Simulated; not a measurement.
# Br2N2H8, r2SCAN: a self-consistent calculation at fixed positions

Program: an electronic-structure code (development build), plane waves with its own PAW datasets. The cell is a slab in vacuum. It was generated, and needn't be a real material.

## Input

Lengths are in Å, energies in eV and positions fractional. Keys for the starting density, mixing and convergence are left out.

```yaml
crystal:
  lattice:
    - [5.297743, 0.0, 0.0]
    - [0.087738, 5.992333, 0.0]
    - [0.0, 0.0, 19.51413311]
  atoms:
    - { symbol: Br, position: [0.513246, 0.986802, 0.43558174] }
    - { symbol: Br, position: [0.009085, 0.294344, 0.52312936] }
    - { symbol: "N", position: [0.012306, 0.800031, 0.52032432] }
    - { symbol: "N", position: [0.498383, 0.466241, 0.43647104] }
    - { symbol: H, position: [0.147652, 0.843052, 0.49470571] }
    - { symbol: H, position: [0.504337, 0.068151, 0.54796767] }
    - { symbol: H, position: [0.853389, 0.847748, 0.49052629] }
    - { symbol: H, position: [0.485187, 0.62565, 0.43751264] }
    - { symbol: H, position: [0.357674, 0.423139, 0.46343009] }
    - { symbol: H, position: [0.004041, 0.649674, 0.51804332] }
    - { symbol: H, position: [0.653639, 0.415708, 0.46010605] }
    - { symbol: H, position: [0.999901, 0.848335, 0.56441826] }
kpoints:
  mp_grid: { grid: [4, 3, 1], shift: [0.0, 0.5, 0.0] }
magnetization:
  spin_polarized: false
scf:
  occupations: { method: fermi_dirac, width: 0.0172 }
  lower_state_search: "off"
hamiltonian:
  pseudopotentials: { kind: paw }
  xc: r2scan
efield:
  axis: 3
  dipole_correction: true
basis:
  ecutwfc: 500
```

## Result

- Free energy: -6482.4133 eV per cell, -540.2011 eV per atom (its zero depends on the PAW datasets)
- Energy extrapolated to zero smearing: -6482.4133 eV per cell
- Valence electrons: 32
- k-points at the start of the run: 7
- Spin: not polarised

Electrons near each atom are the smooth valence density's integral over a sphere (radii in Å: Br 1.40, N 1.02, H 0.66). The spheres may overlap, only waves up to 11 Å⁻¹ are summed, and the values aren't ionic charges.

| Atom | Electrons |
|---|---|
| Br 1 | 5.95 |
| Br 2 | 6.09 |
| N 3 | 6.00 |
| N 4 | 5.64 |
| H 5 | 1.17 |
| H 6 | 0.39 |
| H 7 | 0.87 |
| H 8 | 1.11 |
| H 9 | 1.11 |
| H 10 | 1.22 |
| H 11 | 1.03 |
| H 12 | 1.17 |

Long-wave Fourier components of the smooth valence density, as its integral over the cell times exp(-iG·r), in electrons:

| h k l | d, Å | Re | Im |
|---|---|---|---|
| 0 0 1 | 19.514 | -30.2 | -3.23 |
| 0 0 2 | 9.757 | 25.1 | 5.47 |
| 0 0 3 | 6.505 | -18.2 | -6.07 |
| 0 1 0 | 5.992 | 0.27 | 0.10 |
| 0 1 1 | 5.728 | -0.28 | 0.24 |
| 0 1 -1 | 5.728 | -0.14 | -0.65 |
| 1 0 0 | 5.297 | -0.15 | -0.31 |
| 1 0 1 | 5.112 | -0.35 | 6.12 |
| 1 0 -1 | 5.112 | -0.83 | -5.46 |
| 0 1 2 | 5.106 | 0.27 | -0.46 |
| 0 1 -2 | 5.106 | -0.08 | 1.43 |
| 0 0 4 | 4.878 | 11.0 | 5.02 |
| 1 0 2 | 4.655 | 2.13 | -10.8 |
| 1 0 -2 | 4.655 | 3.00 | 9.99 |

This state isn't known to be the ground state.
